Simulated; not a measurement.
# SrO6GeTeMg, PBE: a self-consistent calculation at fixed positions

Program: an electronic-structure code (development build), plane waves with its own PAW datasets. The cell is a crystal's, with a point defect. It was generated, and needn't be a real material.

## Input

Lengths are in Å, energies in eV and positions fractional. Keys for the starting density, mixing and convergence are left out.

```yaml
crystal:
  lattice:
    - [2.625932, 4.558267, -0.033919]
    - [-2.642445, 4.567801, -0.061615]
    - [0.029545, -0.058839, 5.671609]
  atoms:
    - { symbol: Sr, position: [0.996886, 0.02146, 0.004603] }
    - { symbol: O, position: [0.401249, 0.612038, 0.304348] }
    - { symbol: O, position: [0.004383, 0.371708, 0.301676] }
    - { symbol: O, position: [0.598107, 0.007059, 0.299658] }
    - { symbol: O, position: [0.011899, 0.61253, 0.698092] }
    - { symbol: O, position: [0.62946, 0.361833, 0.686064] }
    - { symbol: O, position: [0.381314, 0.989752, 0.686089] }
    - { symbol: Ge, position: [0.662156, 0.667464, 0.487399] }
    - { symbol: Te, position: [0.335416, 0.332201, 0.487765] }
    - { symbol: Mg, position: [0.123701, 0.859081, 0.505254] }
kpoints:
  mp_grid: { grid: [4, 4, 3], shift: [0.0, 0.0, 0.0] }
magnetization:
  spin_polarized: false
scf:
  occupations: { method: fermi_dirac, width: 0.0338 }
  lower_state_search: "off"
hamiltonian:
  pseudopotentials: { kind: paw }
  xc: pbe
total_charge: 2
basis:
  ecutwfc: 420
```

## Result

- Free energy: -20165.4911 eV per cell, -2016.5491 eV per atom (its zero depends on the PAW datasets)
- Energy extrapolated to zero smearing: -20165.4911 eV per cell
- Valence electrons: 84
- k-points at the start of the run: 26
- Spin: not polarised

Electrons near each atom are the smooth valence density's integral over a sphere (radii in Å: Sr 1.40, O 0.95, Ge 1.40, Te 1.40, Mg 1.40). The spheres may overlap, only waves up to 11 Å⁻¹ are summed, and the values aren't ionic charges.

| Atom | Electrons |
|---|---|
| Sr 1 | 7.90 |
| O 2 | 5.80 |
| O 3 | 5.68 |
| O 4 | 5.70 |
| O 5 | 5.65 |
| O 6 | 5.63 |
| O 7 | 5.67 |
| Ge 8 | 13.77 |
| Te 9 | 15.02 |
| Mg 10 | 10.03 |

Long-wave Fourier components of the smooth valence density, as its integral over the cell times exp(-iG·r), in electrons:

| h k l | d, Å | Re | Im |
|---|---|---|---|
| 0 0 1 | 5.670 | -37.6 | -2.11 |
| 0 1 0 | 4.569 | -4.33 | 4.02 |
| 1 1 0 | 4.562 | -1.41 | -0.22 |
| 1 0 0 | 4.556 | -5.24 | -6.54 |
| 0 1 -1 | 3.592 | 13.0 | -7.05 |
| 1 1 -1 | 3.591 | 10.3 | -2.35 |
| 1 0 -1 | 3.554 | 12.7 | 3.77 |
| 1 0 1 | 3.549 | 13.1 | 7.69 |
| 0 1 1 | 3.525 | 11.5 | -5.19 |
| 1 1 1 | 3.519 | 7.92 | 0.50 |
| 0 0 2 | 2.835 | 9.53 | 1.10 |
| 1 2 0 | 2.638 | 13.6 | 3.97 |
| 1 -1 0 | 2.634 | 7.99 | -5.66 |
| 2 1 0 | 2.630 | 15.1 | -3.08 |

This state isn't known to be the ground state.
